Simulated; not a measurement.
# F2S2Dy2, PBE: a self-consistent calculation at fixed positions

Program: an electronic-structure code (development build), plane waves with its own PAW datasets. The cell is a known structure type with other elements put in, at an estimated volume. It was generated, and needn't be a real material.

## Input

Lengths are in Å, energies in eV and positions fractional. Keys for the starting density, mixing and convergence are left out.

```yaml
crystal:
  lattice:
    - [3.75452513, 0.0, 0.0]
    - [0.0, 3.75452513, 0.0]
    - [0.0, 0.0, 6.8005886]
  atoms:
    - { symbol: F, position: [0.75, 0.25, 0.0] }
    - { symbol: F, position: [0.25, 0.75, 0.0] }
    - { symbol: S, position: [0.25, 0.25, 0.6448] }
    - { symbol: S, position: [0.75, 0.75, 0.3552] }
    - { symbol: Dy, position: [0.25, 0.25, 0.22861], spin: 5, spin_axis: [0.44721, 0.0, 0.89443] }
    - { symbol: Dy, position: [0.75, 0.75, 0.77139], spin: 5, spin_axis: [0.44721, 0.0, -0.89443] }
kpoints:
  mp_grid: { grid: [5, 5, 3], shift: [0.0, 0.0, 0.5] }
magnetization:
  noncollinear: true
  spin_orbit: false
scf:
  occupations: { method: fermi_dirac }
hamiltonian:
  pseudopotentials: { kind: paw }
  xc: pbe
basis:
  ecutwfc: 420
```

## Result

- Free energy: -24643.1967 eV per cell, -4107.1994 eV per atom (its zero depends on the PAW datasets)
- Energy extrapolated to zero smearing: -24643.0515 eV per cell
- Valence electrons: 66
- k-points at the start of the run: 12
- Spin: spinor wavefunctions
- Total spin moment of the cell: about (0.0, 0.0, 0.0) μB

Electrons near each atom are the smooth valence density's integral over a sphere (radii in Å: F 0.96, S 1.32, Dy 1.40). The spheres may overlap, only waves up to 11 Å⁻¹ are summed, and the values aren't ionic charges. The spin moments are the program's own, under a smooth weight round each atom that overlaps its neighbours', so an atom can show some of a neighbour's spin and they needn't add up to the total.

| Atom | Electrons | Spin moment (x, y, z), μB |
|---|---|---|
| F 1 | 6.74 | 0.00, 0.00, 0.00 |
| F 2 | 6.74 | 0.00, 0.00, 0.00 |
| S 3 | 5.46 | 0.00, 0.00, -0.04 |
| S 4 | 5.46 | 0.00, 0.00, 0.04 |
| Dy 5 | 17.73 | 0.01, 0.00, 4.70 |
| Dy 6 | 17.73 | 0.01, 0.00, -4.70 |

Long-wave Fourier components of the smooth valence density, as its integral over the cell times exp(-iG·r), in electrons:

| h k l | d, Å | Re | Im |
|---|---|---|---|
| 0 0 1 | 6.801 | 11.7 | 0.00 |
| 0 0 2 | 3.400 | -16.3 | 0.00 |
| 0 1 1 | 3.287 | -21.5 | 0.00 |
| 0 1 -1 | 3.287 | 21.5 | 0.00 |
| 1 0 1 | 3.287 | -21.5 | 0.00 |
| 1 0 -1 | 3.287 | 21.5 | 0.00 |
| 1 1 0 | 2.655 | -16.8 | 0.00 |
| 1 -1 0 | 2.655 | 16.8 | 0.00 |
| 0 1 2 | 2.520 | -9.37 | 0.00 |
| 0 1 -2 | 2.520 | 9.37 | 0.00 |
| 1 0 2 | 2.520 | -9.37 | 0.00 |
| 1 0 -2 | 2.520 | 9.37 | 0.00 |
| 1 1 1 | 2.473 | 9.01 | 0.00 |
| 1 1 -1 | 2.473 | 9.01 | 0.00 |

This state isn't known to be the ground state. An open f shell has many self-consistent states, and a run often ends in a higher one.
